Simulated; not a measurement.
# Tb6P8, a composed functional: a self-consistent calculation at fixed positions

Program: an electronic-structure code (development build), plane waves with its own PAW datasets. The cell is a known structure type with other elements put in, at an estimated volume. It was generated, and needn't be a real material.

## Input

Lengths are in Å, energies in eV and positions fractional. Keys for the starting density, mixing and convergence are left out.

```yaml
crystal:
  lattice:
    - [-4.2114, 4.2114, 4.2114]
    - [4.2114, -4.2114, 4.2114]
    - [4.2114, 4.2114, -4.2114]
  atoms:
    - { symbol: Tb, position: [0.25, 0.625, 0.375] }
    - { symbol: Tb, position: [0.375, 0.25, 0.625] }
    - { symbol: Tb, position: [0.75, 0.875, 0.125] }
    - { symbol: Tb, position: [0.125, 0.75, 0.875] }
    - { symbol: Tb, position: [0.625, 0.375, 0.25] }
    - { symbol: Tb, position: [0.875, 0.125, 0.75] }
    - { symbol: P, position: [0.166, 0.166, 0.166] }
    - { symbol: P, position: [0.834, 0.5, 0.0] }
    - { symbol: P, position: [0.5, 0.0, 0.334] }
    - { symbol: P, position: [0.0, 0.834, 0.5] }
    - { symbol: P, position: [0.334, 0.5, 0.0] }
    - { symbol: P, position: [0.666, 0.666, 0.666] }
    - { symbol: P, position: [0.0, 0.334, 0.5] }
    - { symbol: P, position: [0.5, 0.0, 0.834] }
kpoints:
  mp_grid: { grid: [3, 3, 3], shift: [0.0, 0.0, 0.0] }
magnetization:
  spin_polarized: false
scf:
  occupations: { method: fermi_dirac, width: 0.0417 }
  lower_state_search: "off"
hamiltonian:
  pseudopotentials: { kind: paw }
  xc: { exchange: { pbe: 0.57, slater: 0.43 }, correlation: pbe }
basis:
  ecutwfc: 420
```

## Result

- Free energy: -64801.7068 eV per cell, -4628.6933 eV per atom (its zero depends on the PAW datasets)
- Energy extrapolated to zero smearing: -64801.0132 eV per cell
- Valence electrons: 154
- k-points at the start of the run: 4
- Spin: not polarised

Electrons near each atom are the smooth valence density's integral over a sphere (radii in Å: Tb 1.40, P 1.39). The spheres may overlap, only waves up to 11 Å⁻¹ are summed, and the values aren't ionic charges.

| Atom | Electrons |
|---|---|
| Tb 1 | 16.88 |
| Tb 2 | 16.88 |
| Tb 3 | 16.88 |
| Tb 4 | 16.88 |
| Tb 5 | 16.88 |
| Tb 6 | 16.88 |
| P 7 | 4.34 |
| P 8 | 4.34 |
| P 9 | 4.34 |
| P 10 | 4.34 |
| P 11 | 4.34 |
| P 12 | 4.34 |
| P 13 | 4.34 |
| P 14 | 4.34 |

Long-wave Fourier components of the smooth valence density, as its integral over the cell times exp(-iG·r), in electrons:

| h k l | d, Å | Re | Im |
|---|---|---|---|
| 0 1 1 | 3.439 | 18.7 | 32.1 |
| 0 1 -2 | 3.439 | 18.7 | 32.1 |
| 0 2 -1 | 3.439 | -18.7 | 32.1 |
| 1 0 1 | 3.439 | 18.7 | 32.1 |
| 1 0 -2 | 3.439 | -18.7 | -32.1 |
| 1 1 0 | 3.439 | 18.7 | 32.1 |
| 1 1 -2 | 3.439 | -18.7 | -32.1 |
| 1 -2 0 | 3.439 | 18.7 | 32.1 |
| 1 -2 1 | 3.439 | -18.7 | -32.1 |
| 2 0 -1 | 3.439 | 18.7 | -32.1 |
| 2 -1 0 | 3.439 | -18.7 | 32.1 |
| 2 -1 -1 | 3.439 | -18.7 | 32.1 |
| 0 0 2 | 2.978 | -19.5 | 0.00 |
| 0 2 0 | 2.978 | -19.5 | 0.00 |

This state isn't known to be the ground state.
